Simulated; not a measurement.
# Yb2C2N6H6, PBE: a self-consistent calculation at fixed positions

Program: an electronic-structure code (development build), plane waves with its own PAW datasets. The cell is strained, with displaced atoms. It was generated, and needn't be a real material.

## Input

Lengths are in Å, energies in eV and positions fractional. Keys for the starting density, mixing and convergence are left out.

```yaml
crystal:
  lattice:
    - [2.609553, 4.503037, -0.002859]
    - [-2.623057, 4.510828, 0.000164]
    - [-0.003835, -0.001974, 6.575745]
  atoms:
    - { symbol: Yb, position: [0.99232, 0.007083, 0.007303] }
    - { symbol: Yb, position: [0.001818, 0.999465, 0.499751] }
    - { symbol: C, position: [0.332658, 0.334583, 0.249552] }
    - { symbol: C, position: [0.664382, 0.672531, 0.74865] }
    - { symbol: "N", position: [0.318928, 0.078637, 0.246597] }
    - { symbol: "N", position: [0.920432, 0.399594, 0.749846] }
    - { symbol: "N", position: [0.606171, 0.313102, 0.249295] }
    - { symbol: "N", position: [0.680783, 0.922055, 0.748743] }
    - { symbol: "N", position: [0.080158, 0.599082, 0.249498] }
    - { symbol: "N", position: [0.393715, 0.686771, 0.75544] }
    - { symbol: H, position: [0.527883, 0.91456, 0.251827] }
    - { symbol: H, position: [0.100096, 0.431799, 0.751893] }
    - { symbol: H, position: [0.560089, 0.533125, 0.253832] }
    - { symbol: H, position: [0.478992, 0.087217, 0.745144] }
    - { symbol: H, position: [0.922762, 0.550657, 0.249474] }
    - { symbol: H, position: [0.440537, 0.465951, 0.748663] }
kpoints:
  mp_grid: { grid: [4, 4, 3], shift: [0.5, 0.5, 0.0] }
magnetization:
  spin_polarized: false
scf:
  occupations: { method: fermi_dirac }
  lower_state_search: "off"
hamiltonian:
  pseudopotentials: { kind: paw }
  xc: pbe
basis:
  ecutwfc: 420
```

## Result

- Free energy: -30498.6804 eV per cell, -1906.1675 eV per atom (its zero depends on the PAW datasets)
- Energy extrapolated to zero smearing: -30498.6365 eV per cell
- Valence electrons: 92
- k-points at the start of the run: 24
- Spin: not polarised

Electrons near each atom are the smooth valence density's integral over a sphere (radii in Å: Yb 1.40, C 1.06, N 1.02, H 0.66). The spheres may overlap, only waves up to 11 Å⁻¹ are summed, and the values aren't ionic charges.

| Atom | Electrons |
|---|---|
| Yb 1 | 22.14 |
| Yb 2 | 22.13 |
| C 3 | 5.15 |
| C 4 | 5.12 |
| N 5 | 5.43 |
| N 6 | 5.36 |
| N 7 | 5.38 |
| N 8 | 5.48 |
| N 9 | 5.47 |
| N 10 | 5.35 |
| H 11 | 1.02 |
| H 12 | 0.96 |
| H 13 | 0.92 |
| H 14 | 1.06 |
| H 15 | 1.07 |
| H 16 | 0.92 |

Long-wave Fourier components of the smooth valence density, as its integral over the cell times exp(-iG·r), in electrons:

| h k l | d, Å | Re | Im |
|---|---|---|---|
| 0 0 1 | 6.576 | 0.17 | -1.02 |
| 0 1 0 | 4.531 | 32.7 | -0.89 |
| 1 0 0 | 4.519 | 32.4 | 0.62 |
| 1 1 0 | 4.507 | 32.2 | 0.02 |
| 0 1 1 | 3.732 | -9.67 | -1.56 |
| 0 1 -1 | 3.730 | 9.54 | -0.11 |
| 1 0 -1 | 3.727 | 9.12 | 1.84 |
| 1 0 1 | 3.722 | -9.37 | -0.09 |
| 1 1 -1 | 3.719 | -9.21 | 1.02 |
| 1 1 1 | 3.716 | 9.38 | -0.77 |
| 0 0 2 | 3.288 | 4.21 | -1.61 |
| 0 1 2 | 2.662 | 34.9 | -2.16 |
| 1 0 -2 | 2.660 | 35.2 | 2.03 |
| 0 1 -2 | 2.660 | 35.5 | 1.01 |

This state isn't known to be the ground state.
